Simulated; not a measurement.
# Cl6Si2, a composed functional: a self-consistent calculation at fixed positions

Program: an electronic-structure code (development build), plane waves with its own PAW datasets. The cell is a known structure type with other elements put in, then strained and with its atoms displaced. It was generated, and needn't be a real material.

## Input

Lengths are in Å, energies in eV and positions fractional. Keys for the starting density, mixing and convergence are left out.

```yaml
crystal:
  lattice:
    - [0.178194, 6.807047, -0.107477]
    - [6.155402, -3.248231, 0.301493]
    - [-2.093665, 3.444921, -5.894721]
  atoms:
    - { symbol: Cl, position: [0.75626, 0.994395, 0.998029] }
    - { symbol: Cl, position: [0.271293, 0.990029, 0.007281] }
    - { symbol: Cl, position: [0.315021, 0.177425, 0.549448] }
    - { symbol: Cl, position: [0.682288, 0.800267, 0.438019] }
    - { symbol: Cl, position: [0.171539, 0.580405, 0.218302] }
    - { symbol: Cl, position: [0.823481, 0.412677, 0.80284] }
    - { symbol: Si, position: [0.325971, 0.916015, 0.230635] }
    - { symbol: Si, position: [0.650767, 0.073534, 0.775172] }
kpoints:
  mp_grid: { grid: [3, 3, 3], shift: [0.0, 0.0, 0.0] }
magnetization:
  spin_polarized: false
scf:
  occupations: { method: fermi_dirac }
  lower_state_search: "off"
hamiltonian:
  pseudopotentials: { kind: paw }
  xc: { exchange: { pbe: 0.89, rpw86: 0.11 }, correlation: lda }
basis:
  ecutwfc: 420
```

## Result

- Free energy: -7904.2675 eV per cell, -988.0334 eV per atom (its zero depends on the PAW datasets)
- Energy extrapolated to zero smearing: -7904.1540 eV per cell
- Valence electrons: 50
- k-points at the start of the run: 14
- Spin: not polarised

Electrons near each atom are the smooth valence density's integral over a sphere (radii in Å: Cl 1.28, Si 1.40). The spheres may overlap, only waves up to 11 Å⁻¹ are summed, and the values aren't ionic charges.

| Atom | Electrons |
|---|---|
| Cl 1 | 6.20 |
| Cl 2 | 6.34 |
| Cl 3 | 6.29 |
| Cl 4 | 6.26 |
| Cl 5 | 6.26 |
| Cl 6 | 6.28 |
| Si 7 | 3.83 |
| Si 8 | 3.62 |

Long-wave Fourier components of the smooth valence density, as its integral over the cell times exp(-iG·r), in electrons:

| h k l | d, Å | Re | Im |
|---|---|---|---|
| 0 1 0 | 5.755 | 10.4 | 0.85 |
| 1 0 0 | 5.749 | -2.65 | 0.09 |
| 0 0 1 | 5.747 | 4.40 | -0.83 |
| 1 -1 1 | 5.631 | -5.45 | -0.06 |
| 0 1 -1 | 5.197 | -5.93 | -0.31 |
| 1 0 1 | 4.987 | -5.50 | 0.69 |
| 1 -1 0 | 4.713 | -6.04 | -0.36 |
| 1 1 0 | 3.631 | -8.71 | -0.64 |
| 1 -1 2 | 3.567 | 10.0 | -0.92 |
| 1 0 -1 | 3.517 | 10.8 | 0.90 |
| 1 -2 1 | 3.466 | -7.67 | 0.78 |
| 0 1 1 | 3.452 | 11.7 | 0.10 |
| 2 -1 1 | 3.399 | 10.9 | 1.62 |
| 1 1 -1 | 3.116 | 2.03 | -0.14 |

This state isn't known to be the ground state.
